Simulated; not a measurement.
# Eu2O6N2, PBE +U: a self-consistent calculation at fixed positions

Program: an electronic-structure code (development build), plane waves with its own PAW datasets. The cell is a known structure type with other elements put in, at an estimated volume. It was generated, and needn't be a real material.

## Input

Lengths are in Å, energies in eV and positions fractional. Keys for the starting density, mixing and convergence are left out.

```yaml
crystal:
  lattice:
    - [5.31836099, 0.0, 0.0]
    - [0.0, 4.86225996, 0.0]
    - [0.0, 0.0, 4.50282278]
  atoms:
    - { symbol: Eu, position: [0.0, 0.5, 0.6] }
    - { symbol: Eu, position: [0.5, 0.0, 0.4] }
    - { symbol: O, position: [0.0, 0.0, 0.26] }
    - { symbol: O, position: [0.5, 0.5, 0.74] }
    - { symbol: O, position: [0.19, 0.0, 0.87] }
    - { symbol: O, position: [0.81, 0.0, 0.87] }
    - { symbol: O, position: [0.69, 0.5, 0.13] }
    - { symbol: O, position: [0.31, 0.5, 0.13] }
    - { symbol: "N", position: [0.0, 0.0, 0.0] }
    - { symbol: "N", position: [0.5, 0.5, 0.0] }
kpoints:
  mp_grid: { grid: [4, 4, 4], shift: [0.0, 0.0, 0.0] }
magnetization:
  spin_polarized: true
scf:
  occupations: { method: fermi_dirac }
hamiltonian:
  pseudopotentials: { kind: paw }
  xc: pbe
  hubbard:
    projectors: all-electron-ortho-atomic
    sites: [{ species: Eu, l: f, u: 5.34, j: 0.97 }]
basis:
  ecutwfc: 420
```

## Result

- Free energy: -21696.3356 eV per cell, -2169.6336 eV per atom (its zero depends on the PAW datasets)
- Energy extrapolated to zero smearing: -21696.2858 eV per cell
- Valence electrons: 80
- k-points at the start of the run: 27
- Spin: collinear
- Total spin moment of the cell: about 15.1 μB

Electrons near each atom are the smooth valence density's integral over a sphere (radii in Å: Eu 1.40, O 0.95, N 1.02). The spheres may overlap, only waves up to 11 Å⁻¹ are summed, and the values aren't ionic charges. The spin moments are the program's own, from other spheres that don't overlap.

| Atom | Electrons | Spin moment, μB |
|---|---|---|
| Eu 1 | 14.85 | 6.88 |
| Eu 2 | 14.85 | 6.88 |
| O 3 | 6.27 | 0.01 |
| O 4 | 6.27 | 0.01 |
| O 5 | 6.28 | 0.02 |
| O 6 | 6.28 | 0.02 |
| O 7 | 6.28 | 0.02 |
| O 8 | 6.28 | 0.02 |
| N 9 | 7.92 | 0.10 |
| N 10 | 7.92 | 0.10 |

Long-wave Fourier components of the smooth valence density, as its integral over the cell times exp(-iG·r), in electrons:

| h k l | d, Å | Re | Im |
|---|---|---|---|
| 0 0 1 | 4.503 | 0.70 | 0.00 |
| 1 1 0 | 3.589 | 1.30 | 0.00 |
| 1 -1 0 | 3.589 | 1.30 | 0.00 |
| 1 0 1 | 3.437 | 0.00 | 8.39 |
| 1 0 -1 | 3.437 | 0.00 | -8.39 |
| 0 1 1 | 3.304 | 0.00 | -8.15 |
| 0 1 -1 | 3.304 | 0.00 | 8.15 |
| 1 1 1 | 2.806 | 24.2 | 0.00 |
| 1 1 -1 | 2.806 | 24.2 | 0.00 |
| 1 -1 1 | 2.806 | 24.2 | 0.00 |
| 1 -1 -1 | 2.806 | 24.2 | 0.00 |
| 2 0 0 | 2.659 | 18.8 | 0.00 |
| 0 2 0 | 2.431 | 43.5 | 0.00 |
| 2 0 1 | 2.290 | -15.2 | 0.00 |

This state isn't known to be the ground state.
